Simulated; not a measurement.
# Sb2HoRu2, LDA: a self-consistent calculation at fixed positions

Program: an electronic-structure code (development build), plane waves with its own PAW datasets. The cell is a known structure type with other elements put in, at an estimated volume. It was generated, and needn't be a real material.

## Input

Lengths are in Å, energies in eV and positions fractional. Keys for the starting density, mixing and convergence are left out.

```yaml
crystal:
  lattice:
    - [0.0, 4.47097, 0.0]
    - [4.47097, 0.0, 0.0]
    - [2.235485, 2.235485, -5.212287]
  atoms:
    - { symbol: Sb, position: [0.375, 0.375, 0.25] }
    - { symbol: Sb, position: [0.625, 0.625, 0.75] }
    - { symbol: Ho, position: [0.0, 0.0, 0.0], spin: 4, spin_axis: [0.70638, 0.09937, 0.70083] }
    - { symbol: Ru, position: [0.75, 0.25, 0.5], spin: 2, spin_axis: [-0.1375, 0.25358, 0.95749] }
    - { symbol: Ru, position: [0.25, 0.75, 0.5], spin: 2, spin_axis: [0.88178, -0.30023, 0.36377] }
kpoints:
  mp_grid: { grid: [5, 5, 4], shift: [0.5, 0.5, 0.0] }
magnetization:
  noncollinear: true
  spin_orbit: false
scf:
  occupations: { method: fermi_dirac }
hamiltonian:
  pseudopotentials: { kind: paw }
  xc: lda
basis:
  ecutwfc: 420
```

## Result

- Free energy: -35289.3002 eV per cell, -7057.8600 eV per atom (its zero depends on the PAW datasets)
- Energy extrapolated to zero smearing: -35289.0954 eV per cell
- Valence electrons: 83
- k-points at the start of the run: 55
- Spin: spinor wavefunctions
- Total spin moment of the cell: about (2.5, 0.3, 2.5) μB

Electrons near each atom are the smooth valence density's integral over a sphere (radii in Å: Sb 1.40, Ho 1.40, Ru 1.40). The spheres may overlap, only waves up to 11 Å⁻¹ are summed, and the values aren't ionic charges. The spin moments are the program's own, under a smooth weight round each atom that overlaps its neighbours', so an atom can show some of a neighbour's spin and they needn't add up to the total.

| Atom | Electrons | Spin moment (x, y, z), μB |
|---|---|---|
| Sb 1 | 13.53 | 0.00, 0.00, 0.00 |
| Sb 2 | 13.53 | 0.00, 0.00, 0.00 |
| Ho 3 | 18.81 | 2.37, 0.33, 2.36 |
| Ru 4 | 15.26 | 0.01, 0.00, 0.01 |
| Ru 5 | 15.26 | 0.01, 0.00, 0.01 |

Long-wave Fourier components of the smooth valence density, as its integral over the cell times exp(-iG·r), in electrons:

| h k l | d, Å | Re | Im |
|---|---|---|---|
| 0 0 1 | 5.212 | -9.30 | 0.00 |
| 0 1 0 | 4.109 | 0.57 | 0.00 |
| 0 1 1 | 4.109 | 0.57 | 0.00 |
| 1 0 0 | 4.109 | 0.57 | 0.00 |
| 1 0 1 | 4.109 | 0.57 | 0.00 |
| 1 1 1 | 3.162 | 12.2 | 0.00 |
| 1 -1 0 | 3.162 | 12.2 | 0.00 |
| 0 1 2 | 2.744 | 24.3 | 0.00 |
| 0 1 -1 | 2.744 | 24.3 | 0.00 |
| 1 0 2 | 2.744 | 24.3 | 0.00 |
| 1 0 -1 | 2.744 | 24.3 | 0.00 |
| 1 1 0 | 2.703 | 29.9 | 0.00 |
| 1 1 2 | 2.703 | 30.0 | 0.00 |
| 1 -1 1 | 2.703 | 30.0 | 0.00 |

This state isn't known to be the ground state. An open f shell has many self-consistent states, and a run often ends in a higher one.
